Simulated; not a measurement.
# TbBAu3, PBEsol with spin-orbit coupling: a self-consistent calculation at fixed positions

Program: an electronic-structure code (development build), plane waves with its own PAW datasets. The cell is a known structure type with other elements put in, then strained and with its atoms displaced. It was generated, and needn't be a real material.

## Input

Lengths are in Å, energies in eV and positions fractional. Keys for the starting density, mixing and convergence are left out.

```yaml
crystal:
  lattice:
    - [4.222884, 0.027224, 0.062384]
    - [0.027224, 4.353868, 0.038761]
    - [0.062384, 0.038761, 4.187852]
  atoms:
    - { symbol: Tb, position: [0.043623, 0.024663, 0.018452], spin: 6, spin_axis: [0.01489, 0.00925, 0.99985] }
    - { symbol: B, position: [0.501264, 0.530915, 0.483761] }
    - { symbol: Au, position: [0.992122, 0.51663, 0.501376] }
    - { symbol: Au, position: [0.468425, 0.015174, 0.474229] }
    - { symbol: Au, position: [0.54754, 0.542359, 0.053438] }
kpoints:
  mp_grid: { grid: [4, 4, 4], shift: [0.5, 0.0, 0.0] }
magnetization:
  noncollinear: true
  spin_orbit: true
scf:
  occupations: { method: fermi_dirac }
hamiltonian:
  pseudopotentials: { kind: paw_fr }
  xc: pbesol
basis:
  ecutwfc: 420
```

## Result

- Free energy: -49131.7913 eV per cell, -9826.3583 eV per atom (its zero depends on the PAW datasets)
- Energy extrapolated to zero smearing: -49131.6687 eV per cell
- Valence electrons: 79
- k-points at the start of the run: 64
- Spin: spinor wavefunctions
- Total spin moment of the cell: about (3.8, -0.3, 4.3) μB

Electrons near each atom are the smooth valence density's integral over a sphere (radii in Å: Tb 1.40, B 1.15, Au 1.40). The spheres may overlap, only waves up to 11 Å⁻¹ are summed, and the values aren't ionic charges. The spin moments are the program's own, under a smooth weight round each atom that overlaps its neighbours', so an atom can show some of a neighbour's spin and they needn't add up to the total.

| Atom | Electrons | Spin moment (x, y, z), μB |
|---|---|---|
| Tb 1 | 16.95 | 3.65, -0.25, 4.09 |
| B 2 | 3.81 | -0.01, 0.00, -0.01 |
| Au 3 | 18.27 | 0.00, 0.00, 0.00 |
| Au 4 | 18.24 | 0.01, 0.00, 0.01 |
| Au 5 | 18.43 | 0.00, 0.00, 0.00 |

Long-wave Fourier components of the smooth valence density, as its integral over the cell times exp(-iG·r), in electrons:

| h k l | d, Å | Re | Im |
|---|---|---|---|
| 0 1 0 | 4.353 | -2.04 | 2.21 |
| 1 0 0 | 4.221 | -1.99 | -1.74 |
| 0 0 1 | 4.186 | -3.09 | -8.91 |
| 1 1 0 | 3.049 | -1.63 | -12.1 |
| 0 1 1 | 3.045 | 2.86 | 1.33 |
| 1 0 1 | 3.017 | 1.89 | 6.37 |
| 1 -1 0 | 3.012 | 1.73 | -6.73 |
| 0 1 -1 | 2.991 | 1.51 | 0.20 |
| 1 0 -1 | 2.929 | 1.05 | -2.61 |
| 1 1 1 | 2.505 | 32.4 | -10.7 |
| 1 -1 1 | 2.455 | 35.1 | -0.44 |
| 1 -1 -1 | 2.435 | 36.0 | 5.48 |
| 1 1 -1 | 2.426 | 35.8 | -5.67 |
| 0 2 0 | 2.176 | 31.3 | -10.1 |

A later search on this cell and these settings reached a state 1.6 meV per atom lower, so the state above isn't the ground state. An open f shell has many self-consistent states, and a run often ends in a higher one.
